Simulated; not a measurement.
# Sr2RuO4, PBE with spin-orbit coupling: a self-consistent calculation at fixed positions

Program: an electronic-structure code (development build), plane waves with its own PAW datasets. The cell is strained, with displaced atoms. It was generated, and needn't be a real material.

## Input

Lengths are in Å, energies in eV and positions fractional. Keys for the starting density, mixing and convergence are left out.

```yaml
crystal:
  lattice:
    - [-0.064698, 3.916626, 0.000326]
    - [3.953347, -0.064698, -0.046647]
    - [2.021154, 1.925428, -6.455269]
  atoms:
    - { symbol: Sr, position: [0.141157, 0.157914, 0.706498] }
    - { symbol: Sr, position: [0.866772, 0.826155, 0.293129] }
    - { symbol: Ru, position: [0.504174, 0.497107, 0.98659], spin: 2, spin_axis: [0.28738, 0.27377, -0.91786] }
    - { symbol: O, position: [0.488098, 0.016793, 0.989466] }
    - { symbol: O, position: [0.001534, 0.495209, 0.010562] }
    - { symbol: O, position: [0.32942, 0.319413, 0.312101] }
    - { symbol: O, position: [0.652821, 0.653308, 0.691536] }
kpoints:
  mp_grid: { grid: [5, 5, 3], shift: [0.0, 0.0, 0.5] }
magnetization:
  noncollinear: true
  spin_orbit: true
scf:
  occupations: { method: fermi_dirac, width: 0.012 }
hamiltonian:
  pseudopotentials: { kind: paw_fr }
  xc: pbe
basis:
  ecutwfc: 420
```

## Result

- Free energy: -15243.9960 eV per cell, -2177.7137 eV per atom (its zero depends on the PAW datasets)
- Energy extrapolated to zero smearing: -15243.9955 eV per cell
- Valence electrons: 60
- k-points at the start of the run: 75
- Spin: spinor wavefunctions
- Total spin moment of the cell: about (0.1, 0.0, -2.0) μB

Electrons near each atom are the smooth valence density's integral over a sphere (radii in Å: Sr 1.40, Ru 1.40, O 0.95). The spheres may overlap, only waves up to 11 Å⁻¹ are summed, and the values aren't ionic charges. The spin moments are the program's own, under a smooth weight round each atom that overlaps its neighbours', so an atom can show some of a neighbour's spin and they needn't add up to the total.

| Atom | Electrons | Spin moment (x, y, z), μB |
|---|---|---|
| Sr 1 | 8.07 | 0.00, 0.00, -0.01 |
| Sr 2 | 8.05 | 0.00, 0.00, -0.01 |
| Ru 3 | 15.91 | 0.07, 0.02, -1.22 |
| O 4 | 5.75 | 0.01, 0.01, -0.32 |
| O 5 | 5.74 | 0.02, 0.01, -0.32 |
| O 6 | 5.61 | 0.01, 0.00, -0.10 |
| O 7 | 5.69 | 0.01, 0.00, -0.19 |

Long-wave Fourier components of the smooth valence density, as its integral over the cell times exp(-iG·r), in electrons:

| h k l | d, Å | Re | Im |
|---|---|---|---|
| 0 0 1 | 6.431 | 16.8 | 1.17 |
| 0 1 1 | 3.802 | -9.35 | -1.18 |
| 0 1 0 | 3.752 | -10.4 | -1.06 |
| 1 0 1 | 3.746 | -10.7 | -2.15 |
| 1 0 0 | 3.745 | -8.90 | -0.64 |
| 0 0 2 | 3.215 | 3.61 | 1.87 |
| 0 1 2 | 2.940 | -8.45 | -1.02 |
| 1 0 2 | 2.892 | -8.86 | -2.37 |
| 1 0 -1 | 2.890 | -8.42 | 2.03 |
| 0 1 -1 | 2.872 | -8.94 | -0.13 |
| 1 -1 0 | 2.828 | 17.6 | -1.92 |
| 1 1 1 | 2.736 | 16.9 | 2.02 |
| 1 -1 -1 | 2.605 | -3.43 | -1.55 |
| 1 -1 1 | 2.573 | -6.34 | 0.15 |

This state isn't known to be the ground state.
